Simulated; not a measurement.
# S2PtRb2, PBE: a self-consistent calculation at fixed positions

Program: an electronic-structure code (development build), plane waves with its own PAW datasets. The cell is strained, with displaced atoms. It was generated, and needn't be a real material.

## Input

Lengths are in Å, energies in eV and positions fractional. Keys for the starting density, mixing and convergence are left out.

```yaml
crystal:
  lattice:
    - [-0.02674, 0.007936, 3.517548]
    - [4.816793, -3.536562, 1.71453]
    - [4.845112, 3.538688, -1.787037]
  atoms:
    - { symbol: S, position: [0.682619, 0.801383, 0.213575] }
    - { symbol: S, position: [0.281258, 0.201796, 0.789167] }
    - { symbol: Pt, position: [0.990141, 0.008748, 0.985239] }
    - { symbol: Rb, position: [0.483709, 0.669983, 0.680628] }
    - { symbol: Rb, position: [0.508427, 0.312832, 0.310083] }
kpoints:
  mp_grid: { grid: [6, 3, 3], shift: [0.5, 0.0, 0.5] }
magnetization:
  spin_polarized: false
scf:
  occupations: { method: fermi_dirac }
  lower_state_search: "off"
hamiltonian:
  pseudopotentials: { kind: paw }
  xc: pbe
basis:
  ecutwfc: 420
```

## Result

- Free energy: -20865.8624 eV per cell, -4173.1725 eV per atom (its zero depends on the PAW datasets)
- Energy extrapolated to zero smearing: -20865.8623 eV per cell
- Valence electrons: 48
- k-points at the start of the run: 27
- Spin: not polarised

Electrons near each atom are the smooth valence density's integral over a sphere (radii in Å: S 1.32, Pt 1.40, Rb 1.40). The spheres may overlap, only waves up to 11 Å⁻¹ are summed, and the values aren't ionic charges.

| Atom | Electrons |
|---|---|
| S 1 | 5.54 |
| S 2 | 5.72 |
| Pt 3 | 17.41 |
| Rb 4 | 7.51 |
| Rb 5 | 7.50 |

Long-wave Fourier components of the smooth valence density, as the integral over the cell of the density times exp(-iG·r), in electrons:

| h k l | d, Å | Re | Im |
|---|---|---|---|
| 0 0 1 | 5.714 | 12.2 | 1.25 |
| 0 1 0 | 5.711 | 12.4 | -1.20 |
| 0 1 1 | 4.830 | 15.2 | -0.31 |
| 0 1 -1 | 3.542 | 16.4 | -1.57 |
| 1 0 -1 | 3.321 | 8.62 | -1.17 |
| 1 1 0 | 3.289 | 10.2 | -0.20 |
| 1 0 0 | 3.156 | 0.87 | 0.31 |
| 1 1 -1 | 3.145 | 1.30 | -1.55 |
| 0 1 2 | 2.932 | 18.8 | 2.20 |
| 0 2 1 | 2.931 | 20.0 | 0.81 |
| 0 0 2 | 2.857 | 0.47 | 1.67 |
| 0 2 0 | 2.856 | 1.48 | -1.58 |
| 1 -1 -1 | 2.658 | 13.1 | -0.26 |
| 1 0 -2 | 2.652 | 14.1 | -1.42 |

This state isn't known to be the ground state.
